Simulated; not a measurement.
# Co4Er2, a composed functional: a self-consistent calculation at fixed positions

Program: an electronic-structure code (development build), plane waves with its own PAW datasets. The cell is a known structure type with other elements put in, at an estimated volume. It was generated, and needn't be a real material.

## Input

Lengths are in Å, energies in eV and positions fractional. Keys for the starting density, mixing and convergence are left out.

```yaml
crystal:
  lattice:
    - [0.0, 3.481161, 3.481161]
    - [3.481161, 0.0, 3.481161]
    - [3.481161, 3.481161, 0.0]
  atoms:
    - { symbol: Co, position: [0.625, 0.625, 0.625] }
    - { symbol: Co, position: [0.125, 0.625, 0.625] }
    - { symbol: Co, position: [0.625, 0.625, 0.125] }
    - { symbol: Co, position: [0.625, 0.125, 0.625] }
    - { symbol: Er, position: [0.0, 0.0, 0.0] }
    - { symbol: Er, position: [0.25, 0.25, 0.25] }
kpoints:
  mp_grid: { grid: [5, 5, 5], shift: [0.0, 0.0, 0.0] }
magnetization:
  spin_polarized: false
scf:
  occupations: { method: fermi_dirac }
  lower_state_search: "off"
hamiltonian:
  pseudopotentials: { kind: paw }
  xc: { exchange: { b88: 0.42, rpbe: 0.58 }, correlation: pbe }
basis:
  ecutwfc: 420
```

## Result

- Free energy: -44742.1392 eV per cell, -7457.0232 eV per atom (its zero depends on the PAW datasets)
- Energy extrapolated to zero smearing: -44741.5083 eV per cell
- Valence electrons: 112
- k-points at the start of the run: 10
- Spin: not polarised

Electrons near each atom are the smooth valence density's integral over a sphere (radii in Å: Co 1.39, Er 1.40). The spheres may overlap, only waves up to 11 Å⁻¹ are summed, and the values aren't ionic charges.

| Atom | Electrons |
|---|---|
| Co 1 | 17.03 |
| Co 2 | 17.03 |
| Co 3 | 17.03 |
| Co 4 | 17.03 |
| Er 5 | 20.18 |
| Er 6 | 20.18 |

Long-wave Fourier components of the smooth valence density, as its integral over the cell times exp(-iG·r), in electrons:

| h k l | d, Å | Re | Im |
|---|---|---|---|
| 0 1 0 | 4.020 | -3.10 | 3.10 |
| 1 0 0 | 4.020 | -3.10 | 3.10 |
| 0 0 1 | 4.020 | -3.10 | 3.10 |
| 1 1 1 | 4.020 | -3.10 | -3.10 |
| 1 -1 0 | 2.462 | 25.0 | 0.00 |
| 0 1 -1 | 2.462 | 25.0 | 0.00 |
| 1 0 -1 | 2.462 | 25.0 | 0.00 |
| 1 2 1 | 2.462 | 25.0 | 0.00 |
| 2 1 1 | 2.462 | 25.0 | 0.00 |
| 1 1 2 | 2.462 | 25.0 | 0.00 |
| 0 2 1 | 2.099 | 24.9 | 24.9 |
| 1 -1 1 | 2.099 | 24.9 | -24.9 |
| 1 -1 -1 | 2.099 | 24.9 | 24.9 |
| 2 0 1 | 2.099 | 24.9 | 24.9 |

This state isn't known to be the ground state.
